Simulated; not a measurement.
# ReNiO6Y2, a composed functional: a self-consistent calculation at fixed positions

Program: an electronic-structure code (development build), plane waves with its own PAW datasets. The cell is a known structure type with other elements put in, then strained and with its atoms displaced. It was generated, and needn't be a real material.

## Input

Lengths are in Å, energies in eV and positions fractional. Keys for the starting density, mixing and convergence are left out.

```yaml
crystal:
  lattice:
    - [0.018851, 5.327485, 0.010272]
    - [5.431116, 0.018851, 0.030641]
    - [2.703108, 2.665835, -3.825481]
  atoms:
    - { symbol: Re, position: [0.505102, 0.488335, 0.012774] }
    - { symbol: Ni, position: [0.027783, 0.005545, 0.977342] }
    - { symbol: O, position: [0.246796, 0.288103, 0.980896] }
    - { symbol: O, position: [0.298616, 0.785051, 0.998465] }
    - { symbol: O, position: [0.77322, 0.711175, 0.994661] }
    - { symbol: O, position: [0.747154, 0.220697, 0.983881] }
    - { symbol: O, position: [0.276338, 0.260044, 0.469224] }
    - { symbol: O, position: [0.747426, 0.737598, 0.519151] }
    - { symbol: "Y", position: [0.745735, 0.236076, 0.510787] }
    - { symbol: "Y", position: [0.240222, 0.74494, 0.494809] }
kpoints:
  mp_grid: { grid: [4, 4, 5], shift: [0.5, 0.0, 0.0] }
magnetization:
  spin_polarized: false
scf:
  occupations: { method: gaussian, width: 0.0143 }
  lower_state_search: "off"
hamiltonian:
  pseudopotentials: { kind: paw }
  xc: { exchange: r2scan, correlation: pbesol }
basis:
  ecutwfc: 500
```

## Result

- Free energy: -27900.9850 eV per cell, -2790.0985 eV per atom (its zero depends on the PAW datasets)
- Energy extrapolated to zero smearing: -27900.9844 eV per cell
- Valence electrons: 91
- k-points at the start of the run: 40
- Spin: not polarised

Electrons near each atom are the smooth valence density's integral over a sphere (radii in Å: Re 1.40, Ni 1.38, O 0.95, Y 1.40). The spheres may overlap, only waves up to 11 Å⁻¹ are summed, and the values aren't ionic charges.

| Atom | Electrons |
|---|---|
| Re 1 | 15.60 |
| Ni 2 | 18.55 |
| O 3 | 5.86 |
| O 4 | 5.86 |
| O 5 | 5.90 |
| O 6 | 5.82 |
| O 7 | 5.95 |
| O 8 | 5.83 |
| Y 9 | 8.65 |
| Y 10 | 8.66 |

Long-wave Fourier components of the smooth valence density, as its integral over the cell times exp(-iG·r), in electrons:

| h k l | d, Å | Re | Im |
|---|---|---|---|
| 0 1 0 | 4.460 | 3.88 | -1.33 |
| 0 1 1 | 4.413 | 4.49 | 1.59 |
| 1 0 0 | 4.387 | 2.89 | -2.02 |
| 1 0 1 | 4.372 | 2.17 | 0.88 |
| 0 0 1 | 3.846 | 22.1 | 2.56 |
| 1 1 1 | 3.816 | 21.3 | -4.01 |
| 1 -1 0 | 3.790 | 21.3 | -3.11 |
| 1 1 0 | 2.723 | 20.3 | -1.60 |
| 0 2 1 | 2.715 | 22.6 | 2.06 |
| 1 -1 1 | 2.706 | 20.3 | -0.55 |
| 1 1 2 | 2.695 | 19.9 | -0.49 |
| 1 -1 -1 | 2.692 | 20.2 | -2.38 |
| 2 0 1 | 2.664 | 21.1 | -1.76 |
| 0 1 -1 | 2.329 | 5.83 | -3.04 |

This state isn't known to be the ground state.
